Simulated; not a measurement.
# Pr8Pb24Hg, PBE: a self-consistent calculation at fixed positions

Program: an electronic-structure code (development build), plane waves with its own PAW datasets. The cell is a crystal's, with a point defect. It was generated, and needn't be a real material.

## Input

Lengths are in Å, energies in eV and positions fractional. Keys for the starting density, mixing and convergence are left out.

```yaml
crystal:
  lattice:
    - [9.648629, -0.020369, -0.013543]
    - [-0.02714, 9.561375, 4.790319]
    - [-0.013543, -0.04676, 9.674158]
  atoms:
    - { symbol: Pr, position: [0.979558, 0.975852, 0.997748] }
    - { symbol: Pr, position: [0.968377, 0.010922, 0.483003] }
    - { symbol: Pr, position: [0.015167, 0.465351, 0.264052] }
    - { symbol: Pr, position: [0.006094, 0.490588, 0.729764] }
    - { symbol: Pr, position: [0.515175, 0.985417, 0.004175] }
    - { symbol: Pr, position: [0.538408, 0.006036, 0.479048] }
    - { symbol: Pr, position: [0.520348, 0.5056, 0.276293] }
    - { symbol: Pr, position: [0.516976, 0.489508, 0.765736] }
    - { symbol: Pb, position: [0.997837, 0.247266, 0.129903] }
    - { symbol: Pb, position: [0.020809, 0.279274, 0.631121] }
    - { symbol: Pb, position: [0.016351, 0.734131, 0.386424] }
    - { symbol: Pb, position: [0.998339, 0.764987, 0.884349] }
    - { symbol: Pb, position: [0.508588, 0.249965, 0.121818] }
    - { symbol: Pb, position: [0.510024, 0.22125, 0.642039] }
    - { symbol: Pb, position: [0.503883, 0.794185, 0.309428] }
    - { symbol: Pb, position: [0.528458, 0.73384, 0.896551] }
    - { symbol: Pb, position: [0.244417, 0.010297, 0.258523] }
    - { symbol: Pb, position: [0.236801, 0.008101, 0.7677] }
    - { symbol: Pb, position: [0.251701, 0.494788, 0.980155] }
    - { symbol: Pb, position: [0.232504, 0.524693, 0.49517] }
    - { symbol: Pb, position: [0.776313, 0.000432, 0.26135] }
    - { symbol: Pb, position: [0.731501, 0.99551, 0.742661] }
    - { symbol: Pb, position: [0.731437, 0.486167, 0.005593] }
    - { symbol: Pb, position: [0.743346, 0.492985, 0.461847] }
    - { symbol: Pb, position: [0.262144, 0.251324, 0.376987] }
    - { symbol: Pb, position: [0.268942, 0.244443, 0.844136] }
    - { symbol: Pb, position: [0.236782, 0.756838, 0.099266] }
    - { symbol: Pb, position: [0.243242, 0.780773, 0.618811] }
    - { symbol: Pb, position: [0.740115, 0.235686, 0.396099] }
    - { symbol: Pb, position: [0.73895, 0.242307, 0.891243] }
    - { symbol: Pb, position: [0.727384, 0.748396, 0.122452] }
    - { symbol: Pb, position: [0.746608, 0.774061, 0.628862] }
    - { symbol: Hg, position: [0.259284, 0.268539, 0.117358] }
kpoints:
  mp_grid: { grid: [2, 2, 2], shift: [0.5, 0.5, 0.5] }
magnetization:
  spin_polarized: false
scf:
  occupations: { method: fermi_dirac, width: 0.0447 }
  lower_state_search: "off"
hamiltonian:
  pseudopotentials: { kind: paw }
  xc: pbe
basis:
  ecutwfc: 420
```

## Result

- Free energy: -355033.5429 eV per cell, -10758.5922 eV per atom (its zero depends on the PAW datasets)
- Energy extrapolated to zero smearing: -355033.1884 eV per cell
- Valence electrons: 460
- k-points at the start of the run: 4
- Spin: not polarised

Electrons near each atom are the smooth valence density's integral over a sphere (radii in Å: Pr 1.40, Pb 1.40, Hg 1.40). The spheres may overlap, only waves up to 11 Å⁻¹ are summed, and the values aren't ionic charges.

| Atom | Electrons |
|---|---|
| Pr 1 | 10.49 |
| Pr 2 | 10.53 |
| Pr 3 | 10.47 |
| Pr 4 | 10.51 |
| Pr 5 | 10.59 |
| Pr 6 | 10.56 |
| Pr 7 | 10.55 |
| Pr 8 | 10.45 |
| Pb 9 | 12.26 |
| Pb 10 | 12.18 |
| Pb 11 | 12.11 |
| Pb 12 | 12.11 |
| Pb 13 | 12.34 |
| Pb 14 | 12.13 |
| Pb 15 | 12.20 |
| Pb 16 | 12.14 |
| Pb 17 | 12.24 |
| Pb 18 | 12.11 |
| Pb 19 | 12.55 |
| Pb 20 | 12.15 |
| Pb 21 | 12.19 |
| Pb 22 | 12.20 |
| Pb 23 | 12.12 |
| Pb 24 | 12.18 |
| Pb 25 | 12.28 |
| Pb 26 | 12.20 |
| Pb 27 | 12.08 |
| Pb 28 | 12.02 |
| Pb 29 | 12.21 |
| Pb 30 | 12.11 |
| Pb 31 | 12.22 |
| Pb 32 | 12.15 |
| Hg 33 | 19.77 |

Long-wave Fourier components of the smooth valence density, as its integral over the cell times exp(-iG·r), in electrons:

| h k l | d, Å | Re | Im |
|---|---|---|---|
| 1 0 0 | 9.649 | -4.20 | -8.64 |
| 0 1 0 | 9.584 | 7.50 | -22.7 |
| 0 0 1 | 8.670 | 16.0 | -17.1 |
| 0 1 1 | 8.603 | -11.3 | -3.68 |
| 1 -1 0 | 6.814 | 14.7 | 5.47 |
| 1 1 0 | 6.785 | -21.5 | 11.5 |
| 1 0 -1 | 6.451 | -5.39 | -14.2 |
| 1 0 1 | 6.447 | -18.1 | -10.4 |
| 1 -1 -1 | 6.435 | 18.4 | 7.05 |
| 1 1 1 | 6.407 | -13.6 | 0.70 |
| 0 1 -1 | 5.356 | 5.63 | -5.63 |
| 0 2 1 | 5.308 | -20.9 | 15.9 |
| 0 1 2 | 4.837 | -28.1 | 4.56 |
| 2 0 0 | 4.824 | -30.9 | -27.8 |

This state isn't known to be the ground state.
